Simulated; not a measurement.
# Mg2Fe4F8, r2SCAN: a self-consistent calculation at fixed positions

Program: an electronic-structure code (development build), plane waves with its own PAW datasets. The cell is a known structure type with other elements put in, at an estimated volume. It was generated, and needn't be a real material.

## Input

Lengths are in Å, energies in eV and positions fractional. Keys for the starting density, mixing and convergence are left out.

```yaml
crystal:
  lattice:
    - [0.0, 4.434889, 4.434889]
    - [4.434889, 0.0, 4.434889]
    - [4.434889, 4.434889, 0.0]
  atoms:
    - { symbol: Mg, position: [0.0, 0.0, 0.0] }
    - { symbol: Mg, position: [0.25, 0.25, 0.25] }
    - { symbol: Fe, position: [0.625, 0.625, 0.625] }
    - { symbol: Fe, position: [0.125, 0.625, 0.625] }
    - { symbol: Fe, position: [0.625, 0.625, 0.125] }
    - { symbol: Fe, position: [0.625, 0.125, 0.625] }
    - { symbol: F, position: [0.375, 0.375, 0.375] }
    - { symbol: F, position: [0.375, 0.875, 0.875] }
    - { symbol: F, position: [0.375, 0.375, 0.875] }
    - { symbol: F, position: [0.875, 0.375, 0.875] }
    - { symbol: F, position: [0.875, 0.375, 0.375] }
    - { symbol: F, position: [0.875, 0.875, 0.875] }
    - { symbol: F, position: [0.375, 0.875, 0.375] }
    - { symbol: F, position: [0.875, 0.875, 0.375] }
kpoints:
  mp_grid: { grid: [4, 4, 4], shift: [0.0, 0.0, 0.0] }
magnetization:
  spin_polarized: false
scf:
  occupations: { method: cold, width: 0.2319 }
  lower_state_search: "off"
hamiltonian:
  pseudopotentials: { kind: paw }
  xc: r2scan
basis:
  ecutwfc: 500
```

## Result

- Free energy: -28269.1723 eV per cell, -2019.2266 eV per atom (its zero depends on the PAW datasets)
- Energy extrapolated to zero smearing: -28269.1093 eV per cell
- Valence electrons: 140
- k-points at the start of the run: 8
- Spin: not polarised

Electrons near each atom are the smooth valence density's integral over a sphere (radii in Å: Mg 1.40, Fe 1.40, F 0.96). The spheres may overlap, only waves up to 11 Å⁻¹ are summed, and the values aren't ionic charges.

| Atom | Electrons |
|---|---|
| Mg 1 | 9.80 |
| Mg 2 | 9.80 |
| Fe 3 | 15.24 |
| Fe 4 | 15.24 |
| Fe 5 | 15.24 |
| Fe 6 | 15.24 |
| F 7 | 6.75 |
| F 8 | 6.75 |
| F 9 | 6.75 |
| F 10 | 6.75 |
| F 11 | 6.75 |
| F 12 | 6.75 |
| F 13 | 6.75 |
| F 14 | 6.75 |

Long-wave Fourier components of the smooth valence density, as its integral over the cell times exp(-iG·r), in electrons:

| h k l | d, Å | Re | Im |
|---|---|---|---|
| 0 0 1 | 5.121 | -11.3 | 11.3 |
| 0 1 0 | 5.121 | -11.3 | 11.3 |
| 1 0 0 | 5.121 | -11.3 | 11.3 |
| 1 1 1 | 5.121 | -11.3 | -11.3 |
| 0 1 -1 | 3.136 | 14.4 | 0.00 |
| 1 0 -1 | 3.136 | 14.4 | 0.00 |
| 1 1 2 | 3.136 | 14.4 | 0.00 |
| 1 2 1 | 3.136 | 14.4 | 0.00 |
| 1 -1 0 | 3.136 | 14.4 | 0.00 |
| 2 1 1 | 3.136 | 14.4 | 0.00 |
| 0 1 2 | 2.674 | 21.9 | 21.9 |
| 0 2 1 | 2.674 | 21.9 | 21.9 |
| 1 0 2 | 2.674 | 21.9 | 21.9 |
| 1 1 -1 | 2.674 | 21.9 | -21.9 |

This state isn't known to be the ground state.
